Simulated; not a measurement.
# F4Cs2Ag, PBE with spin-orbit coupling: a self-consistent calculation at fixed positions

Program: an electronic-structure code (development build), plane waves with its own PAW datasets. The cell is strained, with displaced atoms. It was generated, and needn't be a real material.

## Input

Lengths are in Å, energies in eV and positions fractional. Keys for the starting density, mixing and convergence are left out.

```yaml
crystal:
  lattice:
    - [-0.000194, 4.639253, -0.00229]
    - [4.645316, -0.000194, -0.001576]
    - [2.325002, 2.323077, -7.195373]
  atoms:
    - { symbol: F, position: [0.135081, 0.087405, 0.716338] }
    - { symbol: F, position: [0.842311, 0.820798, 0.282356] }
    - { symbol: Cs, position: [0.363768, 0.375834, 0.260719] }
    - { symbol: Cs, position: [0.680589, 0.643504, 0.711859] }
    - { symbol: F, position: [0.55925, 0.96149, 0.001591] }
    - { symbol: F, position: [0.00462, 0.495237, 0.013495] }
    - { symbol: Ag, position: [0.028998, 0.971266, 0.987518] }
kpoints:
  mp_grid: { grid: [4, 4, 3], shift: [0.5, 0.0, 0.5] }
magnetization:
  noncollinear: true
  spin_orbit: true
scf:
  occupations: { method: fermi_dirac }
hamiltonian:
  pseudopotentials: { kind: paw_fr }
  xc: pbe
basis:
  ecutwfc: 420
```

## Result

- Free energy: -22179.4193 eV per cell, -3168.4885 eV per atom (its zero depends on the PAW datasets)
- Energy extrapolated to zero smearing: -22179.3707 eV per cell
- Valence electrons: 65
- k-points at the start of the run: 24
- Spin: spinor wavefunctions, with every site's spin moment under 0.01 μB

Electrons near each atom are the smooth valence density's integral over a sphere (radii in Å: F 0.96, Cs 1.40, Ag 1.40). The spheres may overlap, only waves up to 11 Å⁻¹ are summed, and the values aren't ionic charges.

| Atom | Electrons |
|---|---|
| F 1 | 6.69 |
| F 2 | 6.65 |
| Cs 3 | 6.71 |
| Cs 4 | 6.69 |
| F 5 | 6.66 |
| F 6 | 6.66 |
| Ag 7 | 18.10 |

Long-wave Fourier components of the smooth valence density, as its integral over the cell times exp(-iG·r), in electrons:

| h k l | d, Å | Re | Im |
|---|---|---|---|
| 0 0 1 | 7.193 | 26.0 | 0.45 |
| 0 1 1 | 4.421 | 15.2 | 7.73 |
| 0 1 0 | 4.420 | 16.1 | 6.92 |
| 1 0 1 | 4.417 | 16.2 | 1.08 |
| 1 0 0 | 4.414 | 17.6 | 0.68 |
| 0 0 2 | 3.597 | 6.99 | -0.32 |
| 0 1 2 | 3.338 | 8.68 | 4.12 |
| 1 0 2 | 3.336 | 9.23 | 0.09 |
| 0 1 -1 | 3.336 | 9.60 | -1.59 |
| 1 0 -1 | 3.333 | 9.33 | -3.29 |
| 1 -1 0 | 3.283 | 20.2 | -4.09 |
| 1 1 1 | 3.282 | 19.6 | 5.59 |
| 1 1 2 | 2.988 | -1.19 | 2.74 |
| 1 -1 1 | 2.987 | 0.64 | 0.80 |

This state isn't known to be the ground state.
